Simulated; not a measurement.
# Nb3C3, r2SCAN: a self-consistent calculation at fixed positions

Program: an electronic-structure code (development build), plane waves with its own PAW datasets. The cell is a known structure type with other elements put in, at an estimated volume. It was generated, and needn't be a real material.

## Input

Lengths are in Å, energies in eV and positions fractional. Keys for the starting density, mixing and convergence are left out.

```yaml
crystal:
  lattice:
    - [5.02607336, 0.0, 0.0]
    - [-2.51303668, 4.35270913, 0.0]
    - [0.0, 0.0, 2.81560784]
  atoms:
    - { symbol: Nb, position: [0.0, 0.0, 0.0] }
    - { symbol: Nb, position: [0.33333, 0.66667, 0.5] }
    - { symbol: Nb, position: [0.66666, 0.33333, 0.5] }
    - { symbol: C, position: [0.5, 0.0, 0.0] }
    - { symbol: C, position: [0.5, 0.5, 0.0] }
    - { symbol: C, position: [0.0, 0.5, 0.0] }
kpoints:
  mp_grid: { grid: [4, 4, 6], shift: [0.0, 0.0, 0.5] }
magnetization:
  spin_polarized: false
scf:
  occupations: { method: fermi_dirac }
  lower_state_search: "off"
hamiltonian:
  pseudopotentials: { kind: paw }
  xc: r2scan
basis:
  ecutwfc: 500
```

## Result

- Free energy: -14443.6895 eV per cell, -2407.2816 eV per atom (its zero depends on the PAW datasets)
- Energy extrapolated to zero smearing: -14443.6528 eV per cell
- Valence electrons: 51
- k-points at the start of the run: 12
- Spin: not polarised

Electrons near each atom are the smooth valence density's integral over a sphere (radii in Å: Nb 1.40, C 1.06). The spheres may overlap, only waves up to 11 Å⁻¹ are summed, and the values aren't ionic charges.

| Atom | Electrons |
|---|---|
| Nb 1 | 11.34 |
| Nb 2 | 12.78 |
| Nb 3 | 12.78 |
| C 4 | 4.35 |
| C 5 | 4.35 |
| C 6 | 4.35 |

Long-wave Fourier components of the smooth valence density, as the integral over the cell of the density times exp(-iG·r), in electrons:

| h k l | d, Å | Re | Im |
|---|---|---|---|
| 0 1 0 | 4.353 | -3.25 | 0.00 |
| 1 0 0 | 4.353 | -3.25 | 0.00 |
| 1 -1 0 | 4.353 | -3.25 | 0.00 |
| 0 0 1 | 2.816 | 0.31 | 0.00 |
| 1 1 0 | 2.513 | 14.5 | 0.00 |
| 1 -2 0 | 2.513 | 14.5 | 0.00 |
| 2 -1 0 | 2.513 | 14.5 | 0.00 |
| 0 1 1 | 2.364 | 8.01 | 0.00 |
| 0 1 -1 | 2.364 | 8.01 | 0.00 |
| 1 0 1 | 2.364 | 8.01 | 0.00 |
| 1 0 -1 | 2.364 | 8.01 | 0.00 |
| 1 -1 1 | 2.364 | 8.01 | 0.00 |
| 1 -1 -1 | 2.364 | 8.01 | 0.00 |
| 0 2 0 | 2.176 | 4.73 | 0.00 |

This state isn't known to be the ground state.
